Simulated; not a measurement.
# Li4Zn4, revPBE: a self-consistent calculation at fixed positions

Program: an electronic-structure code (development build), plane waves with its own PAW datasets. The cell is strained, with displaced atoms. It was generated, and needn't be a real material.

## Input

Lengths are in Å, energies in eV and positions fractional. Keys for the starting density, mixing and convergence are left out.

```yaml
crystal:
  lattice:
    - [-3.144663, 0.033796, 3.126586]
    - [3.129071, 0.002723, 3.110994]
    - [-0.031073, 6.427652, 0.036519]
  atoms:
    - { symbol: Li, position: [0.006188, 0.013355, 0.999768] }
    - { symbol: Li, position: [0.49341, 0.511225, 0.488376] }
    - { symbol: Li, position: [0.992401, 0.507692, 0.25063] }
    - { symbol: Li, position: [0.515673, 0.971058, 0.744073] }
    - { symbol: Zn, position: [0.99146, 0.006251, 0.524395] }
    - { symbol: Zn, position: [0.469631, 0.530462, 0.994973] }
    - { symbol: Zn, position: [0.977191, 0.485729, 0.800498] }
    - { symbol: Zn, position: [0.541338, 0.974253, 0.241482] }
kpoints:
  mp_grid: { grid: [4, 4, 3], shift: [0.0, 0.5, 0.5] }
magnetization:
  spin_polarized: false
scf:
  occupations: { method: fermi_dirac }
  lower_state_search: "off"
hamiltonian:
  pseudopotentials: { kind: paw }
  xc: revpbe
basis:
  ecutwfc: 420
```

## Result

- Free energy: -14113.9236 eV per cell, -1764.2405 eV per atom (its zero depends on the PAW datasets)
- Energy extrapolated to zero smearing: -14113.8922 eV per cell
- Valence electrons: 60
- k-points at the start of the run: 24
- Spin: not polarised

Electrons near each atom are the smooth valence density's integral over a sphere (radii in Å: Li 1.40, Zn 1.40). The spheres may overlap, only waves up to 11 Å⁻¹ are summed, and the values aren't ionic charges.

| Atom | Electrons |
|---|---|
| Li 1 | 2.85 |
| Li 2 | 2.69 |
| Li 3 | 2.68 |
| Li 4 | 2.79 |
| Zn 5 | 11.10 |
| Zn 6 | 11.28 |
| Zn 7 | 11.23 |
| Zn 8 | 11.17 |

Long-wave Fourier components of the smooth valence density, as its integral over the cell times exp(-iG·r), in electrons:

| h k l | d, Å | Re | Im |
|---|---|---|---|
| 0 0 1 | 6.427 | 4.04 | 1.30 |
| 1 0 0 | 4.434 | 0.41 | 2.80 |
| 0 1 0 | 4.412 | 0.07 | 2.73 |
| 1 0 1 | 3.676 | -10.7 | 13.2 |
| 0 1 1 | 3.640 | -14.6 | -11.0 |
| 0 1 -1 | 3.635 | -18.7 | 14.2 |
| 1 0 -1 | 3.624 | -12.6 | -16.5 |
| 0 0 2 | 3.213 | 1.32 | 2.32 |
| 1 -1 0 | 3.137 | 0.18 | 7.76 |
| 1 1 0 | 3.119 | 0.26 | -1.47 |
| 1 -1 1 | 2.830 | -0.43 | 3.32 |
| 1 1 1 | 2.818 | -0.04 | 1.11 |
| 1 -1 -1 | 2.808 | -6.17 | 1.10 |
| 1 1 -1 | 2.793 | -5.41 | -2.76 |

This state isn't known to be the ground state.
